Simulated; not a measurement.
# CuO2Ca2Al2, r2SCAN with spin-orbit coupling: a self-consistent calculation at fixed positions

Program: an electronic-structure code (development build), plane waves with its own PAW datasets. The cell is a known structure type with other elements put in, then strained and with its atoms displaced. It was generated, and needn't be a real material.

## Input

Lengths are in Å, energies in eV and positions fractional. Keys for the starting density, mixing and convergence are left out.

```yaml
crystal:
  lattice:
    - [0.001139, 3.430375, -0.0006]
    - [3.429898, 0.001139, -0.003621]
    - [1.723584, 1.717093, -7.643696]
  atoms:
    - { symbol: Cu, position: [0.986579, 0.972344, 0.00125], spin: 1, spin_axis: [0.21487, 0.21406, -0.9529] }
    - { symbol: O, position: [0.458648, 0.037185, 0.982924] }
    - { symbol: O, position: [0.983052, 0.504981, 0.003596] }
    - { symbol: Ca, position: [0.433534, 0.423168, 0.179171] }
    - { symbol: Ca, position: [0.60073, 0.643807, 0.812061] }
    - { symbol: Al, position: [0.159397, 0.14324, 0.661914] }
    - { symbol: Al, position: [0.757684, 0.736343, 0.365995] }
kpoints:
  mp_grid: { grid: [5, 5, 3], shift: [0.5, 0.5, 0.5] }
magnetization:
  noncollinear: true
  spin_orbit: true
scf:
  occupations: { method: gaussian, width: 0.0984 }
hamiltonian:
  pseudopotentials: { kind: paw_fr }
  xc: r2scan
basis:
  ecutwfc: 500
```

## Result

- Free energy: -12483.9662 eV per cell, -1783.4237 eV per atom (its zero depends on the PAW datasets)
- Energy extrapolated to zero smearing: -12483.9619 eV per cell
- Valence electrons: 57
- k-points at the start of the run: 75
- Spin: spinor wavefunctions, with every site's spin moment under 0.01 μB

Electrons near each atom are the smooth valence density's integral over a sphere (radii in Å: Cu 1.40, O 0.95, Ca 1.40, Al 1.40). The spheres may overlap, only waves up to 11 Å⁻¹ are summed, and the values aren't ionic charges.

| Atom | Electrons |
|---|---|
| Cu 1 | 21.86 |
| O 2 | 6.09 |
| O 3 | 6.11 |
| Ca 4 | 9.17 |
| Ca 5 | 9.28 |
| Al 6 | 2.16 |
| Al 7 | 2.03 |

Long-wave Fourier components of the smooth valence density, as its integral over the cell times exp(-iG·r), in electrons:

| h k l | d, Å | Re | Im |
|---|---|---|---|
| 0 0 1 | 7.642 | 34.0 | 0.80 |
| 0 0 2 | 3.821 | 16.1 | 0.21 |
| 0 1 1 | 3.348 | 4.86 | 4.46 |
| 1 0 1 | 3.347 | 6.29 | 0.85 |
| 1 0 0 | 3.347 | 5.02 | 1.87 |
| 0 1 0 | 3.345 | 5.89 | 3.86 |
| 0 1 2 | 2.848 | 13.6 | 2.21 |
| 1 0 2 | 2.846 | 16.0 | -0.97 |
| 1 0 -1 | 2.845 | 14.5 | 0.83 |
| 0 1 -1 | 2.842 | 15.8 | 0.12 |
| 0 0 3 | 2.547 | 12.2 | -0.15 |
| 1 1 1 | 2.426 | 13.8 | 0.01 |
| 1 -1 0 | 2.425 | 14.8 | -2.60 |
| 1 1 2 | 2.314 | 9.03 | 1.02 |

This state isn't known to be the ground state.
